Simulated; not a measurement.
# Ag3SPd, a composed functional: a self-consistent calculation at fixed positions

Program: an electronic-structure code (development build), plane waves with its own PAW datasets. The cell is a known structure type with other elements put in, at an estimated volume. It was generated, and needn't be a real material.

## Input

Lengths are in Å, energies in eV and positions fractional. Keys for the starting density, mixing and convergence are left out.

```yaml
crystal:
  lattice:
    - [4.417884, 0.0, 0.0]
    - [0.0, 4.417884, 0.0]
    - [0.0, 0.0, 4.417884]
  atoms:
    - { symbol: Ag, position: [0.53, 0.8895, 0.0175], spin: 0.0 }
    - { symbol: Ag, position: [0.0175, 0.53, 0.8895], spin: 0.0 }
    - { symbol: Ag, position: [0.8895, 0.0175, 0.53], spin: 0.0 }
    - { symbol: S, position: [0.0319, 0.0319, 0.0319], spin: 0.0 }
    - { symbol: Pd, position: [0.5, 0.5, 0.5], spin: 1.0 }
kpoints:
  mp_grid: { grid: [2, 2, 2], shift: [0, 0, 0] }
magnetization:
  spin_polarized: true
scf:
  occupations: { method: fermi_dirac }
hamiltonian:
  pseudopotentials: { kind: paw }
  xc:
    exchange: pbe
    correlation: pbe
    exx: { coeff: 0.204, omega: 0.11 }
basis:
  ecutwfc: 420
```

## Result

The hybrid ran on the mesh above. Its free energy and density were then corrected to a 4×4×4 mesh, by adding the change that a PBE run showed between the two meshes.

- Free energy: -30654.7894 eV per cell, -6130.9579 eV per atom (its zero depends on the PAW datasets)
- Valence electrons: 81
- k-points at the start of the run: 4
- Spin: collinear, with every site's spin moment under 0.01 μB

Electrons near each atom are the smooth valence density's integral over a sphere (radii in Å: Ag 1.40, S 1.32, Pd 1.40). The spheres may overlap, only waves up to 11 Å⁻¹ are summed, and the values aren't ionic charges.

| Atom | Electrons |
|---|---|
| Ag 1 | 18.39 |
| Ag 2 | 18.39 |
| Ag 3 | 18.39 |
| S 4 | 5.97 |
| Pd 5 | 17.26 |

Long-wave Fourier components of the smooth valence density, as its integral over the cell times exp(-iG·r), in electrons:

| h k l | d, Å | Re | Im |
|---|---|---|---|
| 0 0 1 | 4.418 | 1.36 | 10.3 |
| 0 1 0 | 4.418 | 1.36 | 10.3 |
| 1 0 0 | 4.418 | 1.36 | 10.3 |
| 0 1 1 | 3.124 | 1.71 | 3.55 |
| 0 1 -1 | 3.124 | 2.69 | 18.4 |
| 1 0 1 | 3.124 | 1.71 | 3.55 |
| 1 0 -1 | 3.124 | 2.69 | -18.4 |
| 1 1 0 | 3.124 | 1.71 | 3.55 |
| 1 -1 0 | 3.124 | 2.69 | 18.4 |
| 1 1 1 | 2.551 | -39.2 | -13.8 |
| 1 1 -1 | 2.551 | -31.3 | -5.19 |
| 1 -1 1 | 2.551 | -31.3 | -5.19 |
| 1 -1 -1 | 2.551 | -31.3 | 5.19 |
| 0 0 2 | 2.209 | 29.6 | 3.28 |

This state isn't known to be the ground state.
